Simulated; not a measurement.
# F6Cr2K2, a composed functional: a self-consistent calculation at fixed positions

Program: an electronic-structure code (development build), plane waves with its own PAW datasets. The cell is a slab in vacuum. It was generated, and needn't be a real material.

## Input

Lengths are in Å, energies in eV and positions fractional. Keys for the starting density, mixing and convergence are left out.

```yaml
crystal:
  lattice:
    - [6.074253, 0.0, 0.0]
    - [-0.187112, 5.836074, 0.0]
    - [0.0, 0.0, 19.69012425]
  atoms:
    - { symbol: F, position: [0.818507, 0.857415, 0.53918035] }
    - { symbol: F, position: [0.406261, 0.435149, 0.56831151] }
    - { symbol: F, position: [0.606218, 0.155133, 0.43168849] }
    - { symbol: F, position: [0.130439, 0.607463, 0.45973278] }
    - { symbol: F, position: [0.6097, 0.655818, 0.43671707] }
    - { symbol: F, position: [0.126562, 0.121427, 0.46104708] }
    - { symbol: Cr, position: [0.886498, 0.893555, 0.45945385], spin: -3.0 }
    - { symbol: K, position: [0.862323, 0.358455, 0.55073448] }
    - { symbol: K, position: [0.350343, 0.899259, 0.55386516] }
    - { symbol: Cr, position: [0.370825, 0.365842, 0.44946659], spin: 0.0 }
kpoints:
  mp_grid: { grid: [3, 3, 1], shift: [0.5, 0.0, 0.0] }
magnetization:
  spin_polarized: true
scf:
  occupations: { method: fermi_dirac, width: 0.086 }
  lower_state_search: "off"
hamiltonian:
  pseudopotentials: { kind: paw }
  xc: { exchange: rpbe, correlation: lyp }
efield:
  axis: 3
  dipole_correction: true
basis:
  ecutwfc: 420
```

## Result

- Free energy: -14727.6053 eV per cell, -1472.7605 eV per atom (its zero depends on the PAW datasets)
- Valence electrons: 88
- Spin: collinear
- Total spin moment of the cell: about -7.9 μB

Electrons near each atom are the smooth valence density's integral over a sphere (radii in Å: F 0.96, Cr 1.40, K 1.40). The spheres may overlap, only waves up to 11 Å⁻¹ are summed, and the values aren't ionic charges. The spin moments are the program's own, from other spheres that don't overlap.

| Atom | Electrons | Spin moment, μB |
|---|---|---|
| F 1 | 6.84 | -0.06 |
| F 2 | 6.65 | -0.04 |
| F 3 | 6.69 | -0.05 |
| F 4 | 6.70 | -0.04 |
| F 5 | 6.67 | -0.02 |
| F 6 | 6.75 | -0.04 |
| Cr 7 | 14.10 | -2.52 |
| K 8 | 7.80 | 0.00 |
| K 9 | 7.81 | 0.00 |
| Cr 10 | 13.13 | -3.04 |

Long-wave Fourier components of the smooth valence density, as its integral over the cell times exp(-iG·r), in electrons:

| h k l | d, Å | Re | Im |
|---|---|---|---|
| 0 0 1 | 19.690 | -82.6 | -6.64 |
| 0 0 2 | 9.845 | 67.5 | 12.5 |
| 0 0 3 | 6.563 | -45.9 | -17.0 |
| 1 0 0 | 6.071 | -3.02 | -0.19 |
| 0 1 0 | 5.836 | 0.09 | -0.78 |
| 1 0 1 | 5.802 | 2.40 | 0.81 |
| 1 0 -1 | 5.802 | 1.19 | -0.42 |
| 0 1 1 | 5.596 | -1.48 | -0.60 |
| 0 1 -1 | 5.596 | 0.41 | 1.28 |
| 1 0 2 | 5.168 | 0.86 | -1.11 |
| 1 0 -2 | 5.168 | 2.16 | 0.70 |
| 0 1 2 | 5.020 | 3.48 | 2.40 |
| 0 1 -2 | 5.020 | -0.05 | -0.73 |
| 0 0 4 | 4.923 | 21.7 | 19.5 |

This state isn't known to be the ground state.
